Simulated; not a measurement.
# O8Zn2Ag3Ga2, r2SCAN: a self-consistent calculation at fixed positions

Program: an electronic-structure code (development build), plane waves with its own PAW datasets. The cell is a crystal's, with a point defect. It was generated, and needn't be a real material.

## Input

Lengths are in Å, energies in eV and positions fractional. Keys for the starting density, mixing and convergence are left out.

```yaml
crystal:
  lattice:
    - [7.442457, 0.111975, -0.126051]
    - [0.088145, 5.772696, -0.0219]
    - [-0.072631, -0.021102, 5.469534]
  atoms:
    - { symbol: O, position: [0.267334, 0.784792, 0.328403] }
    - { symbol: O, position: [0.759989, 0.204333, 0.847949] }
    - { symbol: Zn, position: [0.022324, 0.185076, 0.996433] }
    - { symbol: Zn, position: [0.512059, 0.826795, 0.498729] }
    - { symbol: O, position: [0.720204, 0.657351, 0.431479] }
    - { symbol: O, position: [0.229077, 0.329538, 0.920475] }
    - { symbol: O, position: [0.550492, 0.147035, 0.391] }
    - { symbol: O, position: [0.044993, 0.910173, 0.884795] }
    - { symbol: Ag, position: [0.752548, 0.697955, 0.007941] }
    - { symbol: Ag, position: [0.256798, 0.300524, 0.513202] }
    - { symbol: Ga, position: [0.252633, 0.705938, 0.001152] }
    - { symbol: Ga, position: [0.736429, 0.311218, 0.505557] }
    - { symbol: O, position: [0.924221, 0.160007, 0.314685] }
    - { symbol: O, position: [0.423082, 0.842044, 0.831824] }
    - { symbol: Ag, position: [0.507129, 0.187945, 0.035413] }
kpoints:
  mp_grid: { grid: [3, 3, 4], shift: [0.0, 0.0, 0.0] }
magnetization:
  spin_polarized: true
scf:
  occupations: { method: methfessel_paxton, width: 0.14 }
hamiltonian:
  pseudopotentials: { kind: paw }
  xc: r2scan
total_charge: -1
basis:
  ecutwfc: 500
```

## Result

- Free energy: -41575.8619 eV per cell, -2771.7241 eV per atom (its zero depends on the PAW datasets)
- Energy extrapolated to zero smearing: -41575.8652 eV per cell
- Valence electrons: 156
- k-points at the start of the run: 19
- Spin: collinear
- Total spin moment of the cell: about 2.0 μB

Electrons near each atom are the smooth valence density's integral over a sphere (radii in Å: O 0.95, Zn 1.40, Ag 1.40, Ga 1.40). The spheres may overlap, only waves up to 11 Å⁻¹ are summed, and the values aren't ionic charges. The spin moments are the program's own, from other spheres that don't overlap.

| Atom | Electrons | Spin moment, μB |
|---|---|---|
| O 1 | 5.61 | 0.09 |
| O 2 | 5.60 | 0.21 |
| Zn 3 | 12.61 | 0.09 |
| Zn 4 | 11.93 | 0.02 |
| O 5 | 5.62 | 0.04 |
| O 6 | 5.64 | 0.10 |
| O 7 | 5.78 | 0.17 |
| O 8 | 5.65 | 0.39 |
| Ag 9 | 17.77 | 0.04 |
| Ag 10 | 17.83 | 0.06 |
| Ga 11 | 12.75 | 0.00 |
| Ga 12 | 12.73 | 0.00 |
| O 13 | 5.58 | 0.28 |
| O 14 | 5.70 | 0.08 |
| Ag 15 | 18.15 | 0.29 |

Long-wave Fourier components of the smooth valence density, as its integral over the cell times exp(-iG·r), in electrons:

| h k l | d, Å | Re | Im |
|---|---|---|---|
| 1 0 0 | 7.438 | -19.7 | 0.18 |
| 0 1 0 | 5.771 | 8.88 | -16.9 |
| 0 0 1 | 5.467 | 16.7 | -2.86 |
| 1 1 0 | 4.627 | -7.88 | -6.91 |
| 1 -1 0 | 4.494 | -1.36 | 3.92 |
| 1 0 -1 | 4.470 | 7.65 | -3.21 |
| 1 0 1 | 4.343 | 15.4 | 3.13 |
| 0 1 -1 | 3.983 | 7.80 | 13.0 |
| 0 1 1 | 3.955 | 7.30 | 12.2 |
| 2 0 0 | 3.719 | -21.5 | -3.67 |
| 1 1 -1 | 3.575 | 3.05 | 10.1 |
| 1 -1 -1 | 3.494 | 8.07 | -12.7 |
| 1 1 1 | 3.491 | 6.94 | 9.57 |
| 1 -1 1 | 3.450 | -0.33 | -7.11 |

This state isn't known to be the ground state.
